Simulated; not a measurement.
# Au4I4, PBE: a self-consistent calculation at fixed positions

Program: an electronic-structure code (development build), plane waves with its own PAW datasets. The cell is strained, with displaced atoms. It was generated, and needn't be a real material.

## Input

Lengths are in Å, energies in eV and positions fractional. Keys for the starting density, mixing and convergence are left out.

```yaml
crystal:
  lattice:
    - [4.387585, 0.038058, 0.046234]
    - [0.038058, 4.638854, -0.176908]
    - [0.14593, -0.558378, 13.864466]
  atoms:
    - { symbol: Au, position: [0.005712, 0.020462, 0.997871] }
    - { symbol: Au, position: [0.49702, 0.009192, 0.501066] }
    - { symbol: Au, position: [0.493788, 0.524332, 0.999535] }
    - { symbol: Au, position: [0.026097, 0.522367, 0.501267] }
    - { symbol: I, position: [0.234353, 0.263972, 0.146554] }
    - { symbol: I, position: [0.256007, 0.251864, 0.653008] }
    - { symbol: I, position: [0.762288, 0.750851, 0.343384] }
    - { symbol: I, position: [0.746073, 0.765364, 0.844565] }
kpoints:
  mp_grid: { grid: [4, 4, 2], shift: [0.0, 0.5, 0.5] }
magnetization:
  spin_polarized: false
scf:
  occupations: { method: fermi_dirac }
  lower_state_search: "off"
hamiltonian:
  pseudopotentials: { kind: paw }
  xc: pbe
basis:
  ecutwfc: 420
```

## Result

- Free energy: -82649.1853 eV per cell, -10331.1482 eV per atom (its zero depends on the PAW datasets)
- Energy extrapolated to zero smearing: -82649.1852 eV per cell
- Valence electrons: 144
- k-points at the start of the run: 16
- Spin: not polarised

Electrons near each atom are the smooth valence density's integral over a sphere (radii in Å: Au 1.40, I 1.40). The spheres may overlap, only waves up to 11 Å⁻¹ are summed, and the values aren't ionic charges.

| Atom | Electrons |
|---|---|
| Au 1 | 17.84 |
| Au 2 | 17.83 |
| Au 3 | 17.71 |
| Au 4 | 17.68 |
| I 5 | 15.13 |
| I 6 | 15.12 |
| I 7 | 15.06 |
| I 8 | 15.08 |

Long-wave Fourier components of the smooth valence density, as its integral over the cell times exp(-iG·r), in electrons:

| h k l | d, Å | Re | Im |
|---|---|---|---|
| 0 0 1 | 13.831 | 0.64 | 0.90 |
| 0 0 2 | 6.915 | 48.0 | -0.72 |
| 0 1 0 | 4.627 | 0.20 | 1.62 |
| 0 0 3 | 4.610 | 0.58 | 0.17 |
| 0 1 -1 | 4.496 | -0.48 | -3.14 |
| 1 0 0 | 4.386 | 1.26 | -3.79 |
| 0 1 1 | 4.288 | 0.45 | 0.66 |
| 1 0 1 | 4.208 | 0.89 | -1.01 |
| 1 0 -1 | 4.155 | 0.09 | 3.55 |
| 0 1 -2 | 3.994 | 46.1 | -2.96 |
| 1 0 2 | 3.742 | -45.0 | -5.19 |
| 0 1 2 | 3.713 | -44.1 | 2.26 |
| 1 0 -2 | 3.668 | 43.2 | -5.38 |
| 0 0 4 | 3.458 | 17.8 | -2.72 |

This state isn't known to be the ground state.
